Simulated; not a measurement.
# Cu2CaS2, r2SCAN with spin-orbit coupling: a self-consistent calculation at fixed positions

Program: an electronic-structure code (development build), plane waves with its own PAW datasets. The cell matches entry 4001658 of the Crystallography Open Database, at 0.990 times its volume per atom.

## Input

Lengths are in Å, energies in eV and positions fractional. Keys for the starting density, mixing and convergence are left out.

```yaml
crystal:
  lattice:
    - [1.963496, 3.400875, 0.0]
    - [-1.963496, 3.400875, 0.0]
    - [0.0, 0.0, 6.501465]
  atoms:
    - { symbol: Cu, position: [0.3333, 0.3334, 0.37649], spin: 1, spin_axis: [0.0, 0.0, 1.0] }
    - { symbol: Cu, position: [0.6667, 0.6666, 0.62351], spin: 1, spin_axis: [0.0, 0.0, 1.0] }
    - { symbol: Ca, position: [0.0, 0.0, 0.0] }
    - { symbol: S, position: [0.3333, 0.3334, 0.7463] }
    - { symbol: S, position: [0.6667, 0.6666, 0.2537] }
kpoints:
  mp_grid: { grid: [5, 5, 3], shift: [0.0, 0.0, 0.0] }
magnetization:
  noncollinear: true
  spin_orbit: true
scf:
  occupations: { method: fermi_dirac }
hamiltonian:
  pseudopotentials: { kind: paw_fr }
  xc: r2scan
basis:
  ecutwfc: 500
```

## Result

- Free energy: -16896.7023 eV per cell, -3379.3405 eV per atom (its zero depends on the PAW datasets)
- Energy extrapolated to zero smearing: -16896.7023 eV per cell
- Valence electrons: 60
- k-points at the start of the run: 24
- Spin: spinor wavefunctions, with every site's spin moment under 0.01 μB

Electrons near each atom are the smooth valence density's integral over a sphere (radii in Å: Cu 1.40, Ca 1.40, S 1.32). The spheres may overlap, only waves up to 11 Å⁻¹ are summed, and the values aren't ionic charges.

| Atom | Electrons |
|---|---|
| Cu 1 | 18.62 |
| Cu 2 | 18.62 |
| Ca 3 | 8.50 |
| S 4 | 5.52 |
| S 5 | 5.52 |

Long-wave Fourier components of the smooth valence density, as its integral over the cell times exp(-iG·r), in electrons:

| h k l | d, Å | Re | Im |
|---|---|---|---|
| 0 0 1 | 6.502 | -17.1 | 0.00 |
| 1 0 0 | 3.401 | -12.4 | 0.00 |
| 1 1 0 | 3.401 | -12.4 | 0.00 |
| 0 1 0 | 3.401 | -12.4 | 0.00 |
| 0 0 2 | 3.251 | 0.49 | 0.00 |
| 1 0 1 | 3.014 | 2.96 | 0.00 |
| 1 0 -1 | 3.014 | 29.2 | 0.00 |
| 1 1 1 | 3.014 | 29.2 | 0.00 |
| 1 1 -1 | 3.014 | 2.96 | 0.00 |
| 0 1 1 | 3.014 | 2.97 | 0.00 |
| 0 1 -1 | 3.014 | 29.2 | 0.00 |
| 1 0 2 | 2.350 | 27.9 | 0.00 |
| 1 0 -2 | 2.350 | -16.5 | 0.00 |
| 1 1 2 | 2.350 | -16.5 | 0.00 |

This state isn't known to be the ground state.
